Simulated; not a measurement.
# BiCm, PBE: a self-consistent calculation at fixed positions

Program: an electronic-structure code (development build), plane waves with its own PAW datasets. The cell matches entry 1527406 of the Crystallography Open Database, at 0.989 times its volume per atom.

## Input

Lengths are in Å, energies in eV and positions fractional. Keys for the starting density, mixing and convergence are left out.

```yaml
crystal:
  lattice:
    - [0.0, 3.152287, 3.152287]
    - [3.152287, 0.0, 3.152287]
    - [3.152287, 3.152287, 0.0]
  atoms:
    - { symbol: Bi, position: [0.0, 0.0, 0.0] }
    - { symbol: Cm, position: [0.5, 0.5, 0.5] }
kpoints:
  mp_grid: { grid: [5, 5, 5], shift: [0.0, 0.0, 0.0] }
magnetization:
  spin_polarized: false
scf:
  occupations: { method: fermi_dirac }
  lower_state_search: "off"
hamiltonian:
  pseudopotentials: { kind: paw }
  xc: pbe
basis:
  ecutwfc: 420
```

## Result

- Free energy: -28587.5339 eV per cell, -14293.7669 eV per atom (its zero depends on the PAW datasets)
- Energy extrapolated to zero smearing: -28587.1612 eV per cell
- Valence electrons: 33
- k-points at the start of the run: 10
- Spin: not polarised

Electrons near each atom are the smooth valence density's integral over a sphere (radii in Å: Bi 1.40, Cm 1.40). The spheres may overlap, only waves up to 11 Å⁻¹ are summed, and the values aren't ionic charges.

| Atom | Electrons |
|---|---|
| Bi 1 | 13.06 |
| Cm 2 | 15.47 |

Long-wave Fourier components of the smooth valence density, as its integral over the cell times exp(-iG·r), in electrons:

| h k l | d, Å | Re | Im |
|---|---|---|---|
| 0 0 1 | 3.640 | -1.88 | 0.00 |
| 0 1 0 | 3.640 | -1.88 | 0.00 |
| 1 0 0 | 3.640 | -1.88 | 0.00 |
| 1 1 1 | 3.640 | -1.88 | 0.00 |
| 0 1 1 | 3.152 | 18.4 | 0.00 |
| 1 0 1 | 3.152 | 18.4 | 0.00 |
| 1 1 0 | 3.152 | 18.4 | 0.00 |
| 0 1 -1 | 2.229 | 11.9 | 0.00 |
| 1 0 -1 | 2.229 | 11.9 | 0.00 |
| 1 1 2 | 2.229 | 11.9 | 0.00 |
| 1 2 1 | 2.229 | 11.9 | 0.00 |
| 1 -1 0 | 2.229 | 11.9 | 0.00 |
| 2 1 1 | 2.229 | 11.9 | 0.00 |
| 1 1 -1 | 1.901 | -1.16 | 0.00 |

This state isn't known to be the ground state.
